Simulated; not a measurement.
# Si2DyLi2, r2SCAN: a self-consistent calculation at fixed positions

Program: an electronic-structure code (development build), plane waves with its own PAW datasets. The cell is a known structure type with other elements put in, at an estimated volume. It was generated, and needn't be a real material.

## Input

Lengths are in Å, energies in eV and positions fractional. Keys for the starting density, mixing and convergence are left out.

```yaml
crystal:
  lattice:
    - [0.0, 3.995963, 0.0]
    - [3.995963, 0.0, 0.0]
    - [1.997981, 1.997981, -4.80785]
  atoms:
    - { symbol: Si, position: [0.39, 0.39, 0.22] }
    - { symbol: Si, position: [0.61, 0.61, 0.78] }
    - { symbol: Dy, position: [0.0, 0.0, 0.0] }
    - { symbol: Li, position: [0.75, 0.25, 0.5] }
    - { symbol: Li, position: [0.25, 0.75, 0.5] }
kpoints:
  mp_grid: { grid: [5, 5, 4], shift: [0.0, 0.0, 0.5] }
magnetization:
  spin_polarized: false
scf:
  occupations: { method: fermi_dirac }
  lower_state_search: standard
hamiltonian:
  pseudopotentials: { kind: paw }
  xc: r2scan
basis:
  ecutwfc: 500
```

## Result

- Free energy: -12303.5164 eV per cell, -2460.7033 eV per atom (its zero depends on the PAW datasets)
- Energy extrapolated to zero smearing: -12303.3781 eV per cell
- Valence electrons: 34
- k-points at the start of the run: 30
- Spin: not polarised

Electrons near each atom are the smooth valence density's integral over a sphere (radii in Å: Si 1.40, Dy 1.40, Li 1.40). The spheres may overlap, only waves up to 11 Å⁻¹ are summed, and the values aren't ionic charges.

| Atom | Electrons |
|---|---|
| Si 1 | 3.67 |
| Si 2 | 3.67 |
| Dy 3 | 17.87 |
| Li 4 | 3.34 |
| Li 5 | 3.34 |

Long-wave Fourier components of the smooth valence density, as its integral over the cell times exp(-iG·r), in electrons:

| h k l | d, Å | Re | Im |
|---|---|---|---|
| 0 0 1 | 4.808 | 12.3 | 0.00 |
| 0 1 0 | 3.690 | 11.6 | 0.00 |
| 0 1 1 | 3.690 | 11.6 | 0.00 |
| 1 0 0 | 3.690 | 11.6 | 0.00 |
| 1 0 1 | 3.690 | 11.6 | 0.00 |
| 1 1 1 | 2.826 | 10.1 | 0.00 |
| 1 -1 0 | 2.826 | 10.1 | 0.00 |
| 0 1 2 | 2.500 | 11.4 | 0.00 |
| 1 0 2 | 2.500 | 11.4 | 0.00 |
| 0 1 -1 | 2.500 | 11.4 | 0.00 |
| 1 0 -1 | 2.500 | 11.4 | 0.00 |
| 1 1 0 | 2.436 | 14.2 | 0.00 |
| 1 1 2 | 2.436 | 14.2 | 0.00 |
| 1 -1 1 | 2.436 | 14.2 | 0.00 |

This state isn't known to be the ground state.
